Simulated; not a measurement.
# Gd2Ag4SnIn, r2SCAN: a self-consistent calculation at fixed positions

Program: an electronic-structure code (development build), plane waves with its own PAW datasets. The cell is a crystal's, with a point defect. It was generated, and needn't be a real material.

## Input

Lengths are in Å, energies in eV and positions fractional. Keys for the starting density, mixing and convergence are left out.

```yaml
crystal:
  lattice:
    - [-3.542001, 0.06935, 3.595202]
    - [3.58289, -0.003652, 3.636091]
    - [-0.073003, 7.021599, 0.065698]
  atoms:
    - { symbol: Gd, position: [0.995414, 0.002994, 0.520115] }
    - { symbol: Gd, position: [0.52121, 0.495762, 0.990472] }
    - { symbol: Ag, position: [0.994706, 0.498547, 0.247981] }
    - { symbol: Ag, position: [0.486267, 0.004557, 0.763888] }
    - { symbol: Ag, position: [0.985636, 0.48359, 0.75353] }
    - { symbol: Ag, position: [0.500379, 0.991539, 0.247799] }
    - { symbol: Sn, position: [0.001053, 0.00441, 0.010506] }
    - { symbol: In, position: [0.488291, 0.497689, 0.507779] }
kpoints:
  mp_grid: { grid: [4, 4, 3], shift: [0.5, 0.0, 0.5] }
magnetization:
  spin_polarized: true
scf:
  occupations: { method: fermi_dirac }
hamiltonian:
  pseudopotentials: { kind: paw }
  xc: r2scan
basis:
  ecutwfc: 500
```

## Result

- Free energy: -60761.4475 eV per cell, -7595.1809 eV per atom (its zero depends on the PAW datasets)
- Energy extrapolated to zero smearing: -60761.4212 eV per cell
- Valence electrons: 139
- k-points at the start of the run: 24
- Spin: collinear
- Total spin moment of the cell: about 0.0 μB

Electrons near each atom are the smooth valence density's integral over a sphere (radii in Å: Gd 1.40, Ag 1.40, Sn 1.40, In 1.40). The spheres may overlap, only waves up to 11 Å⁻¹ are summed, and the values aren't ionic charges. The spin moments are the program's own, from other spheres that don't overlap.

| Atom | Electrons | Spin moment, μB |
|---|---|---|
| Gd 1 | 15.64 | 7.10 |
| Gd 2 | 15.68 | -7.08 |
| Ag 3 | 18.08 | 0.00 |
| Ag 4 | 18.13 | 0.00 |
| Ag 5 | 18.15 | 0.00 |
| Ag 6 | 18.07 | 0.00 |
| Sn 7 | 12.21 | 0.01 |
| In 8 | 11.42 | -0.01 |

Long-wave Fourier components of the smooth valence density, as its integral over the cell times exp(-iG·r), in electrons:

| h k l | d, Å | Re | Im |
|---|---|---|---|
| 0 0 1 | 7.020 | 3.30 | 2.63 |
| 0 1 0 | 5.104 | 0.82 | -2.55 |
| 1 0 0 | 5.045 | 0.90 | 2.13 |
| 1 0 1 | 4.152 | -6.58 | 1.70 |
| 0 1 -1 | 4.132 | -7.72 | -0.07 |
| 0 1 1 | 4.125 | -2.32 | -0.55 |
| 1 0 -1 | 4.044 | -7.15 | 2.11 |
| 1 1 0 | 3.615 | -14.7 | -5.61 |
| 1 -1 0 | 3.562 | -14.9 | -1.63 |
| 0 0 2 | 3.510 | -15.2 | -1.28 |
| 1 1 1 | 3.239 | 0.97 | -0.24 |
| 1 -1 1 | 3.203 | 0.59 | -0.70 |
| 1 1 -1 | 3.190 | -3.19 | -4.55 |
| 1 -1 -1 | 3.150 | -2.96 | -4.59 |

This state isn't known to be the ground state.
